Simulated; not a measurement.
# Mn6Sn6Hf, PBE: a self-consistent calculation at fixed positions

Program: an electronic-structure code (development build), plane waves with its own PAW datasets. The cell is a known structure type with other elements put in, then strained and with its atoms displaced. It was generated, and needn't be a real material.

## Input

Lengths are in Å, energies in eV and positions fractional. Keys for the starting density, mixing and convergence are left out.

```yaml
crystal:
  lattice:
    - [2.799705, 4.867111, -0.141647]
    - [-2.750582, 4.83875, -0.060479]
    - [-0.127924, -0.18392, 8.605503]
  atoms:
    - { symbol: Mn, position: [0.446542, 0.541021, 0.246265] }
    - { symbol: Mn, position: [0.540278, 0.979496, 0.263057] }
    - { symbol: Mn, position: [0.004146, 0.499208, 0.213063] }
    - { symbol: Mn, position: [0.974438, 0.539721, 0.775247] }
    - { symbol: Mn, position: [0.512941, 0.957114, 0.742596] }
    - { symbol: Mn, position: [0.525126, 0.519353, 0.748608] }
    - { symbol: Sn, position: [0.300033, 0.394539, 0.522063] }
    - { symbol: Sn, position: [0.693752, 0.63403, 0.513592] }
    - { symbol: Hf, position: [0.067935, 0.944622, 0.482143] }
    - { symbol: Sn, position: [0.997887, 0.98502, 0.148057] }
    - { symbol: Sn, position: [0.038587, 0.041411, 0.837962] }
    - { symbol: Sn, position: [0.374692, 0.290649, 0.987572] }
    - { symbol: Sn, position: [0.661894, 0.69788, 0.001415] }
kpoints:
  mp_grid: { grid: [4, 4, 2], shift: [0.0, 0.5, 0.0] }
magnetization:
  spin_polarized: false
scf:
  occupations: { method: fermi_dirac }
  lower_state_search: "off"
hamiltonian:
  pseudopotentials: { kind: paw }
  xc: pbe
basis:
  ecutwfc: 420
```

## Result

- Free energy: -75254.0450 eV per cell, -5788.7727 eV per atom (its zero depends on the PAW datasets)
- Energy extrapolated to zero smearing: -75253.6226 eV per cell
- Valence electrons: 200
- k-points at the start of the run: 16
- Spin: not polarised

Electrons near each atom are the smooth valence density's integral over a sphere (radii in Å: Mn 1.40, Sn 1.40, Hf 1.40). The spheres may overlap, only waves up to 11 Å⁻¹ are summed, and the values aren't ionic charges.

| Atom | Electrons |
|---|---|
| Mn 1 | 14.50 |
| Mn 2 | 14.43 |
| Mn 3 | 14.55 |
| Mn 4 | 14.76 |
| Mn 5 | 14.82 |
| Mn 6 | 14.78 |
| Sn 7 | 12.51 |
| Sn 8 | 12.56 |
| Hf 9 | 23.85 |
| Sn 10 | 12.44 |
| Sn 11 | 12.42 |
| Sn 12 | 12.48 |
| Sn 13 | 12.67 |

Long-wave Fourier components of the smooth valence density, as its integral over the cell times exp(-iG·r), in electrons:

| h k l | d, Å | Re | Im |
|---|---|---|---|
| 0 0 1 | 8.597 | -5.77 | 1.91 |
| 1 1 0 | 4.849 | -5.15 | -6.19 |
| 1 0 0 | 4.835 | -3.87 | -6.33 |
| 0 1 0 | 4.797 | -5.73 | 20.0 |
| 1 1 -1 | 4.302 | -27.3 | 4.94 |
| 1 0 -1 | 4.300 | -3.29 | 12.9 |
| 0 0 2 | 4.298 | -18.6 | -0.83 |
| 0 1 1 | 4.197 | -3.61 | -13.5 |
| 0 1 -1 | 4.181 | -7.20 | -4.89 |
| 1 1 1 | 4.150 | -5.10 | -4.28 |
| 1 0 1 | 4.133 | -10.8 | 4.65 |
| 1 0 -2 | 3.289 | 13.4 | -10.0 |
| 1 1 -2 | 3.286 | 11.2 | -0.52 |
| 0 1 2 | 3.208 | 14.9 | 5.69 |

This state isn't known to be the ground state.
